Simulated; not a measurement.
# NiO2H2, r2SCAN with spin-orbit coupling: a self-consistent calculation at fixed positions

Program: an electronic-structure code (development build), plane waves with its own PAW datasets. The cell is strained, with displaced atoms. It was generated, and needn't be a real material.

## Input

Lengths are in Å, energies in eV and positions fractional. Keys for the starting density, mixing and convergence are left out.

```yaml
crystal:
  lattice:
    - [3.120692, 0.009478, 0.027479]
    - [-1.552138, 2.766548, 0.05463]
    - [0.040478, 0.116293, 4.694828]
  atoms:
    - { symbol: Ni, position: [0.026509, 0.060328, 0.002668], spin: 2, spin_axis: [0.99996, 0.00304, 0.00881] }
    - { symbol: O, position: [0.333166, 0.722299, 0.192912] }
    - { symbol: O, position: [0.638558, 0.324857, 0.792998] }
    - { symbol: H, position: [0.356851, 0.647534, 0.449465] }
    - { symbol: H, position: [0.652718, 0.339026, 0.525293] }
kpoints:
  mp_grid: { grid: [7, 6, 4], shift: [0.0, 0.0, 0.0] }
magnetization:
  noncollinear: true
  spin_orbit: true
scf:
  occupations: { method: fermi_dirac }
hamiltonian:
  pseudopotentials: { kind: paw_fr }
  xc: r2scan
basis:
  ecutwfc: 500
```

## Result

- Free energy: -7010.6986 eV per cell, -1402.1397 eV per atom (its zero depends on the PAW datasets)
- Energy extrapolated to zero smearing: -7010.6983 eV per cell
- Valence electrons: 32
- k-points at the start of the run: 168
- Spin: spinor wavefunctions
- Total spin moment of the cell: about (2.0, 0.0, 0.0) μB

Electrons near each atom are the smooth valence density's integral over a sphere (radii in Å: Ni 1.38, O 0.95, H 0.66). The spheres may overlap, only waves up to 11 Å⁻¹ are summed, and the values aren't ionic charges. The spin moments are the program's own, under a smooth weight round each atom that overlaps its neighbours', so an atom can show some of a neighbour's spin and they needn't add up to the total.

| Atom | Electrons | Spin moment (x, y, z), μB |
|---|---|---|
| Ni 1 | 17.86 | 1.65, 0.01, 0.01 |
| O 2 | 5.71 | 0.28, 0.00, 0.00 |
| O 3 | 5.68 | 0.27, 0.00, 0.00 |
| H 4 | 0.61 | 0.07, 0.00, 0.00 |
| H 5 | 0.59 | 0.07, 0.00, 0.00 |

Long-wave Fourier components of the smooth valence density, as the integral over the cell of the density times exp(-iG·r), in electrons:

| h k l | d, Å | Re | Im |
|---|---|---|---|
| 0 0 1 | 4.690 | 17.6 | -0.20 |
| 0 1 0 | 2.769 | 8.88 | -4.41 |
| 1 0 0 | 2.725 | 7.37 | -2.54 |
| 1 -1 0 | 2.712 | 7.46 | 1.57 |
| 0 1 1 | 2.438 | 17.8 | -5.22 |
| 1 0 1 | 2.397 | 4.98 | -3.12 |
| 1 -1 -1 | 2.357 | 4.77 | 1.38 |
| 0 0 2 | 2.345 | 6.41 | -0.83 |
| 1 -1 1 | 2.339 | 16.0 | 3.49 |
| 0 1 -1 | 2.334 | 4.10 | -2.80 |
| 1 0 -1 | 2.317 | 16.5 | -1.61 |
| 0 1 2 | 1.835 | 12.7 | -4.28 |
| 1 0 2 | 1.813 | 9.35 | -1.95 |
| 1 -1 -2 | 1.782 | 9.39 | 2.31 |

This state isn't known to be the ground state.
